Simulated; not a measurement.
# InCs3Cl6, PBEsol with spin-orbit coupling: a self-consistent calculation at fixed positions

Program: an electronic-structure code (development build), plane waves with its own PAW datasets. The cell is a known structure type with other elements put in, then strained and with its atoms displaced. It was generated, and needn't be a real material.

## Input

Lengths are in Å, energies in eV and positions fractional. Keys for the starting density, mixing and convergence are left out.

```yaml
crystal:
  lattice:
    - [0.087879, 5.592778, 5.828251]
    - [5.516256, 0.049932, 5.866198]
    - [5.312859, 5.427328, 0.253329]
  atoms:
    - { symbol: In, position: [0.502116, 0.490385, 0.490956] }
    - { symbol: Cs, position: [0.24611, 0.250586, 0.265612] }
    - { symbol: Cs, position: [0.754187, 0.75336, 0.732279] }
    - { symbol: Cl, position: [0.717853, 0.286978, 0.268959] }
    - { symbol: Cl, position: [0.269828, 0.736326, 0.257522] }
    - { symbol: Cl, position: [0.264063, 0.74883, 0.733399] }
    - { symbol: Cl, position: [0.747902, 0.260633, 0.732097] }
    - { symbol: Cl, position: [0.259906, 0.255364, 0.747472] }
    - { symbol: Cl, position: [0.736158, 0.750729, 0.249825] }
    - { symbol: Cs, position: [0.989618, 0.003517, 0.009467] }
kpoints:
  mp_grid: { grid: [3, 3, 3], shift: [0.0, 0.0, 0.0] }
magnetization:
  noncollinear: true
  spin_orbit: true
scf:
  occupations: { method: fermi_dirac, width: 0.0255 }
hamiltonian:
  pseudopotentials: { kind: paw_fr }
  xc: pbesol
basis:
  ecutwfc: 420
```

## Result

- Free energy: -28677.3530 eV per cell, -2867.7353 eV per atom (its zero depends on the PAW datasets)
- Energy extrapolated to zero smearing: -28677.3530 eV per cell
- Valence electrons: 82
- k-points at the start of the run: 14
- Spin: spinor wavefunctions, with every site's spin moment under 0.01 μB

Electrons near each atom are the smooth valence density's integral over a sphere (radii in Å: In 1.40, Cs 1.40, Cl 1.28). The spheres may overlap, only waves up to 11 Å⁻¹ are summed, and the values aren't ionic charges.

| Atom | Electrons |
|---|---|
| In 1 | 11.35 |
| Cs 2 | 6.66 |
| Cs 3 | 6.66 |
| Cl 4 | 6.29 |
| Cl 5 | 6.21 |
| Cl 6 | 6.18 |
| Cl 7 | 6.19 |
| Cl 8 | 6.18 |
| Cl 9 | 6.18 |
| Cs 10 | 6.82 |

Long-wave Fourier components of the smooth valence density, as its integral over the cell times exp(-iG·r), in electrons:

| h k l | d, Å | Re | Im |
|---|---|---|---|
| 1 1 1 | 6.514 | -6.17 | -1.09 |
| 0 1 0 | 6.449 | -6.66 | -0.59 |
| 1 0 0 | 6.385 | -7.43 | 0.50 |
| 0 0 1 | 6.136 | -8.01 | -1.00 |
| 1 1 0 | 5.711 | 16.1 | -0.18 |
| 1 0 1 | 5.481 | 16.2 | 1.50 |
| 0 1 1 | 5.364 | 16.4 | 2.49 |
| 2 1 1 | 4.035 | 13.6 | 1.46 |
| 1 2 1 | 4.018 | 13.7 | 2.92 |
| 0 1 -1 | 3.879 | 13.0 | -0.47 |
| 1 -1 0 | 3.878 | 13.6 | -0.78 |
| 1 0 -1 | 3.810 | 13.0 | -1.56 |
| 1 1 2 | 3.791 | 12.8 | 1.64 |
| 2 2 1 | 3.494 | -4.22 | -1.08 |

This state isn't known to be the ground state.
